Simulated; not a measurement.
# PbTeAu, HSE06: a self-consistent calculation at fixed positions

Program: an electronic-structure code (development build), plane waves with its own PAW datasets. The cell is a known structure type with other elements put in, then strained and with its atoms displaced. It was generated, and needn't be a real material.

## Input

Lengths are in Å, energies in eV and positions fractional. Keys for the starting density, mixing and convergence are left out.

```yaml
crystal:
  lattice:
    - [-0.010628, 3.354268, 3.434685]
    - [3.454973, -0.054259, 3.478316]
    - [3.50092, 3.443846, -0.100206]
  atoms:
    - { symbol: Pb, position: [0.012095, 0.977384, 0.014359] }
    - { symbol: Te, position: [0.5157, 0.483087, 0.503975] }
    - { symbol: Au, position: [0.236765, 0.240886, 0.249664] }
kpoints:
  mp_grid: { grid: [3, 3, 3], shift: [0, 0, 0] }
magnetization:
  spin_polarized: false
scf:
  occupations: { method: fermi_dirac }
hamiltonian:
  pseudopotentials: { kind: paw }
  xc: hse06
basis:
  ecutwfc: 420
```

## Result

The hybrid ran on the mesh above. Its free energy and density were then corrected to a 5×5×5 mesh, by adding the change that a PBE run showed between the two meshes.

- Free energy: -32046.7672 eV per cell, -10682.2557 eV per atom (its zero depends on the PAW datasets)
- Valence electrons: 49
- k-points at the start of the run: 14
- Spin: not polarised

Electrons near each atom are the smooth valence density's integral over a sphere (radii in Å: Pb 1.40, Te 1.40, Au 1.40). The spheres may overlap, only waves up to 11 Å⁻¹ are summed, and the values aren't ionic charges.

| Atom | Electrons |
|---|---|
| Pb 1 | 11.93 |
| Te 2 | 14.02 |
| Au 3 | 17.85 |

Long-wave Fourier components of the smooth valence density, as its integral over the cell times exp(-iG·r), in electrons:

| h k l | d, Å | Re | Im |
|---|---|---|---|
| 0 0 1 | 4.099 | -2.03 | -15.1 |
| 0 1 0 | 4.028 | -1.25 | -14.3 |
| 1 0 0 | 3.960 | -0.84 | -13.8 |
| 1 1 1 | 3.945 | -4.07 | 14.1 |
| 1 1 0 | 3.504 | 6.05 | -1.21 |
| 0 1 1 | 3.483 | 5.89 | 0.51 |
| 1 0 1 | 3.424 | 5.67 | -3.79 |
| 0 1 -1 | 2.501 | 23.3 | 2.94 |
| 1 0 -1 | 2.490 | 23.4 | 0.31 |
| 1 1 2 | 2.454 | 22.9 | 0.39 |
| 1 2 1 | 2.451 | 22.7 | 3.26 |
| 1 -1 0 | 2.430 | 22.5 | -2.54 |
| 2 1 1 | 2.400 | 22.1 | 0.66 |
| 1 1 -1 | 2.143 | -0.67 | -7.23 |

This state isn't known to be the ground state.
